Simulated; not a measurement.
# O6F2Cs6C2, PBE: a self-consistent calculation at fixed positions

Program: an electronic-structure code (development build), plane waves with its own PAW datasets. The cell is a known structure type with other elements put in, at an estimated volume. It was generated, and needn't be a real material.

## Input

Lengths are in Å, energies in eV and positions fractional. Keys for the starting density, mixing and convergence are left out.

```yaml
crystal:
  lattice:
    - [3.983719, 2.300003, 5.958382]
    - [-3.983719, 2.300003, 5.958382]
    - [0.0, -4.600007, 5.958382]
  atoms:
    - { symbol: O, position: [0.9163, 0.75, 0.5837] }
    - { symbol: O, position: [0.5837, 0.9163, 0.75] }
    - { symbol: O, position: [0.75, 0.5837, 0.9163] }
    - { symbol: O, position: [0.0837, 0.25, 0.4163] }
    - { symbol: O, position: [0.4163, 0.0837, 0.25] }
    - { symbol: O, position: [0.25, 0.4163, 0.0837] }
    - { symbol: F, position: [0.0, 0.0, 0.0] }
    - { symbol: F, position: [0.5, 0.5, 0.5] }
    - { symbol: Cs, position: [0.318, 0.75, 0.182] }
    - { symbol: Cs, position: [0.182, 0.318, 0.75] }
    - { symbol: Cs, position: [0.75, 0.182, 0.318] }
    - { symbol: Cs, position: [0.682, 0.25, 0.818] }
    - { symbol: Cs, position: [0.818, 0.682, 0.25] }
    - { symbol: Cs, position: [0.25, 0.818, 0.682] }
    - { symbol: C, position: [0.75, 0.75, 0.75] }
    - { symbol: C, position: [0.25, 0.25, 0.25] }
kpoints:
  mp_grid: { grid: [3, 3, 3], shift: [0.0, 0.0, 0.0] }
magnetization:
  spin_polarized: false
scf:
  occupations: { method: fermi_dirac, width: 0.1159 }
  lower_state_search: "off"
hamiltonian:
  pseudopotentials: { kind: paw }
  xc: pbe
basis:
  ecutwfc: 420
```

## Result

- Free energy: -39557.9353 eV per cell, -2472.3710 eV per atom (its zero depends on the PAW datasets)
- Energy extrapolated to zero smearing: -39557.9353 eV per cell
- Valence electrons: 112
- k-points at the start of the run: 6
- Spin: not polarised

Electrons near each atom are the smooth valence density's integral over a sphere (radii in Å: O 0.95, F 0.96, Cs 1.40, C 1.06). The spheres may overlap, only waves up to 11 Å⁻¹ are summed, and the values aren't ionic charges.

| Atom | Electrons |
|---|---|
| O 1 | 5.88 |
| O 2 | 5.88 |
| O 3 | 5.88 |
| O 4 | 5.88 |
| O 5 | 5.88 |
| O 6 | 5.88 |
| F 7 | 6.71 |
| F 8 | 6.71 |
| Cs 9 | 6.73 |
| Cs 10 | 6.73 |
| Cs 11 | 6.73 |
| Cs 12 | 6.73 |
| Cs 13 | 6.73 |
| Cs 14 | 6.73 |
| C 15 | 5.55 |
| C 16 | 5.55 |

Long-wave Fourier components of the smooth valence density, as its integral over the cell times exp(-iG·r), in electrons:

| h k l | d, Å | Re | Im |
|---|---|---|---|
| 1 0 1 | 5.462 | -5.26 | 0.00 |
| 0 1 1 | 5.462 | -5.26 | 0.00 |
| 1 1 0 | 5.462 | -5.26 | 0.00 |
| 0 1 -1 | 3.984 | 11.9 | 0.00 |
| 1 0 -1 | 3.984 | 11.9 | 0.00 |
| 1 -1 0 | 3.984 | 11.9 | 0.00 |
| 1 1 2 | 3.751 | 30.7 | 0.00 |
| 2 1 1 | 3.751 | 30.7 | 0.00 |
| 1 2 1 | 3.751 | 30.7 | 0.00 |
| 1 0 2 | 3.312 | -3.15 | 0.00 |
| 0 1 2 | 3.312 | 3.15 | 0.00 |
| 1 2 0 | 3.312 | 3.15 | 0.00 |
| 2 0 1 | 3.312 | 3.15 | 0.00 |
| 2 1 0 | 3.312 | -3.15 | 0.00 |

This state isn't known to be the ground state.
